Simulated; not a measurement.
# Os2Si4B, PBE: a self-consistent calculation at fixed positions

Program: an electronic-structure code (development build), plane waves with its own PAW datasets. The cell is a crystal's, with a point defect. It was generated, and needn't be a real material.

## Input

Lengths are in Å, energies in eV and positions fractional. Keys for the starting density, mixing and convergence are left out.

```yaml
crystal:
  lattice:
    - [5.823575, 0.031173, 0.009212]
    - [0.019114, 3.539188, -0.005381]
    - [0.008055, -0.007674, 5.081468]
  atoms:
    - { symbol: Os, position: [0.281013, 0.316968, 0.112369] }
    - { symbol: Os, position: [0.797065, 0.771174, 0.843068] }
    - { symbol: Si, position: [0.038706, 0.163391, 0.621274] }
    - { symbol: Si, position: [0.387912, 0.277316, 0.584745] }
    - { symbol: Si, position: [0.576819, 0.777439, 0.396128] }
    - { symbol: Si, position: [0.909473, 0.696928, 0.376485] }
    - { symbol: B, position: [0.349504, 0.708244, 0.858195] }
kpoints:
  mp_grid: { grid: [3, 5, 4], shift: [0.0, 0.5, 0.0] }
magnetization:
  spin_polarized: false
scf:
  occupations: { method: fermi_dirac }
  lower_state_search: "off"
hamiltonian:
  pseudopotentials: { kind: paw }
  xc: pbe
basis:
  ecutwfc: 420
```

## Result

- Free energy: -25460.1251 eV per cell, -3637.1607 eV per atom (its zero depends on the PAW datasets)
- Energy extrapolated to zero smearing: -25460.0408 eV per cell
- Valence electrons: 51
- k-points at the start of the run: 31
- Spin: not polarised

Electrons near each atom are the smooth valence density's integral over a sphere (radii in Å: Os 1.40, Si 1.40, B 1.15). The spheres may overlap, only waves up to 11 Å⁻¹ are summed, and the values aren't ionic charges.

| Atom | Electrons |
|---|---|
| Os 1 | 14.88 |
| Os 2 | 14.77 |
| Si 3 | 4.16 |
| Si 4 | 4.17 |
| Si 5 | 3.98 |
| Si 6 | 4.09 |
| B 7 | 2.97 |

Long-wave Fourier components of the smooth valence density, as its integral over the cell times exp(-iG·r), in electrons:

| h k l | d, Å | Re | Im |
|---|---|---|---|
| 1 0 0 | 5.823 | 0.43 | -1.94 |
| 0 0 1 | 5.081 | 10.5 | 3.91 |
| 1 0 1 | 3.835 | -13.2 | 0.29 |
| 1 0 -1 | 3.823 | 12.3 | -7.20 |
| 0 1 0 | 3.539 | -3.08 | 2.62 |
| 1 1 0 | 3.039 | -16.3 | 8.53 |
| 1 -1 0 | 3.010 | 19.4 | 1.75 |
| 2 0 0 | 2.912 | -13.9 | 10.2 |
| 0 1 -1 | 2.908 | 8.62 | -4.07 |
| 0 1 1 | 2.900 | -13.7 | 2.89 |
| 1 1 -1 | 2.609 | -7.58 | 5.62 |
| 1 1 1 | 2.607 | -6.40 | 4.63 |
| 1 -1 1 | 2.595 | 9.58 | 2.55 |
| 1 -1 -1 | 2.585 | 6.90 | -0.19 |

This state isn't known to be the ground state.
